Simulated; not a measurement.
# AuOK3, r2SCAN0: a self-consistent calculation at fixed positions

Program: an electronic-structure code (development build), plane waves with its own PAW datasets. The cell is strained, with displaced atoms. It was generated, and needn't be a real material.

## Input

Lengths are in Å, energies in eV and positions fractional. Keys for the starting density, mixing and convergence are left out.

```yaml
crystal:
  lattice:
    - [5.402254, 0.020323, -0.058046]
    - [0.020323, 5.248234, -0.004471]
    - [-0.058046, -0.004471, 5.315499]
  atoms:
    - { symbol: Au, position: [0.029469, 0.998039, 0.01827] }
    - { symbol: O, position: [0.486832, 0.492576, 0.530338] }
    - { symbol: K, position: [0.485144, 0.488042, 0.983812] }
    - { symbol: K, position: [0.985488, 0.502554, 0.474283] }
    - { symbol: K, position: [0.474685, 0.025272, 0.47115] }
kpoints:
  mp_grid: { grid: [2, 2, 2], shift: [0, 0, 0] }
magnetization:
  spin_polarized: false
scf:
  occupations: { method: gaussian, width: 0.1771 }
hamiltonian:
  pseudopotentials: { kind: paw }
  xc: r2scan0
basis:
  ecutwfc: 500
```

## Result

The hybrid ran on the mesh above. Its free energy and density were then corrected to a 4×4×4 mesh, by adding the change that an r2SCAN run showed between the two meshes.

- Free energy: -18356.9576 eV per cell, -3671.3915 eV per atom (its zero depends on the PAW datasets)
- Valence electrons: 52
- k-points at the start of the run: 8
- Spin: not polarised

Electrons near each atom are the smooth valence density's integral over a sphere (radii in Å: Au 1.40, O 0.95, K 1.40). The spheres may overlap, only waves up to 11 Å⁻¹ are summed, and the values aren't ionic charges.

| Atom | Electrons |
|---|---|
| Au 1 | 17.81 |
| O 2 | 5.59 |
| K 3 | 7.89 |
| K 4 | 7.85 |
| K 5 | 7.88 |

Long-wave Fourier components of the smooth valence density, as the integral over the cell of the density times exp(-iG·r), in electrons:

| h k l | d, Å | Re | Im |
|---|---|---|---|
| 1 0 0 | 5.401 | 2.97 | -4.70 |
| 0 0 1 | 5.315 | 3.31 | -2.48 |
| 0 1 0 | 5.248 | 3.05 | -1.61 |
| 1 0 -1 | 3.830 | 13.4 | 0.81 |
| 1 1 0 | 3.778 | 13.1 | -1.19 |
| 1 -1 0 | 3.750 | 13.5 | -4.94 |
| 1 0 1 | 3.748 | 12.7 | -5.37 |
| 0 1 -1 | 3.737 | 13.3 | 4.10 |
| 0 1 1 | 3.731 | 13.3 | -2.54 |
| 1 1 -1 | 3.103 | 23.2 | -3.21 |
| 1 -1 -1 | 3.084 | 23.0 | -2.06 |
| 1 1 1 | 3.056 | 21.9 | 0.37 |
| 1 -1 1 | 3.044 | 21.3 | 1.43 |
| 2 0 0 | 2.701 | 27.4 | -0.06 |

This state isn't known to be the ground state.
